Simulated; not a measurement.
# Bi2Mg2K, PBE: a self-consistent calculation at fixed positions

Program: an electronic-structure code (development build), plane waves with its own PAW datasets. The cell is a known structure type with other elements put in, at an estimated volume. It was generated, and needn't be a real material.

## Input

Lengths are in Å, energies in eV and positions fractional. Keys for the starting density, mixing and convergence are left out.

```yaml
crystal:
  lattice:
    - [2.403829, 4.16355, 0.0]
    - [-2.403829, 4.16355, 0.0]
    - [0.0, 0.0, 8.13147]
  atoms:
    - { symbol: Bi, position: [0.3333, 0.3334, 0.2641] }
    - { symbol: Bi, position: [0.6667, 0.6666, 0.7359] }
    - { symbol: Mg, position: [0.3333, 0.3334, 0.6274] }
    - { symbol: Mg, position: [0.6667, 0.6666, 0.3726] }
    - { symbol: K, position: [0.0, 0.0, 0.0] }
kpoints:
  mp_grid: { grid: [4, 4, 3], shift: [0.0, 0.0, 0.5] }
magnetization:
  spin_polarized: false
scf:
  occupations: { method: fermi_dirac }
  lower_state_search: "off"
hamiltonian:
  pseudopotentials: { kind: paw }
  xc: pbe
basis:
  ecutwfc: 420
```

## Result

- Free energy: -30179.8367 eV per cell, -6035.9673 eV per atom (its zero depends on the PAW datasets)
- Energy extrapolated to zero smearing: -30179.7760 eV per cell
- Valence electrons: 59
- k-points at the start of the run: 17
- Spin: not polarised

Electrons near each atom are the smooth valence density's integral over a sphere (radii in Å: Bi 1.40, Mg 1.40, K 1.40). The spheres may overlap, only waves up to 11 Å⁻¹ are summed, and the values aren't ionic charges.

| Atom | Electrons |
|---|---|
| Bi 1 | 12.98 |
| Bi 2 | 12.98 |
| Mg 3 | 8.89 |
| Mg 4 | 8.89 |
| K 5 | 7.86 |

Long-wave Fourier components of the smooth valence density, as its integral over the cell times exp(-iG·r), in electrons:

| h k l | d, Å | Re | Im |
|---|---|---|---|
| 0 0 1 | 8.132 | -7.33 | 0.00 |
| 0 1 0 | 4.164 | -12.2 | 0.00 |
| 1 0 0 | 4.164 | -12.2 | 0.00 |
| 1 1 0 | 4.164 | -12.2 | 0.00 |
| 0 0 2 | 4.066 | -14.6 | 0.00 |
| 0 1 1 | 3.706 | 4.99 | 0.00 |
| 0 1 -1 | 3.706 | 19.3 | 0.00 |
| 1 0 1 | 3.706 | 4.98 | 0.00 |
| 1 0 -1 | 3.706 | 19.3 | 0.00 |
| 1 1 1 | 3.706 | 19.3 | 0.00 |
| 1 1 -1 | 3.706 | 4.98 | 0.00 |
| 0 1 2 | 2.909 | 2.88 | 0.00 |
| 0 1 -2 | 2.909 | 22.3 | 0.00 |
| 1 0 2 | 2.909 | 2.87 | 0.00 |

This state isn't known to be the ground state.
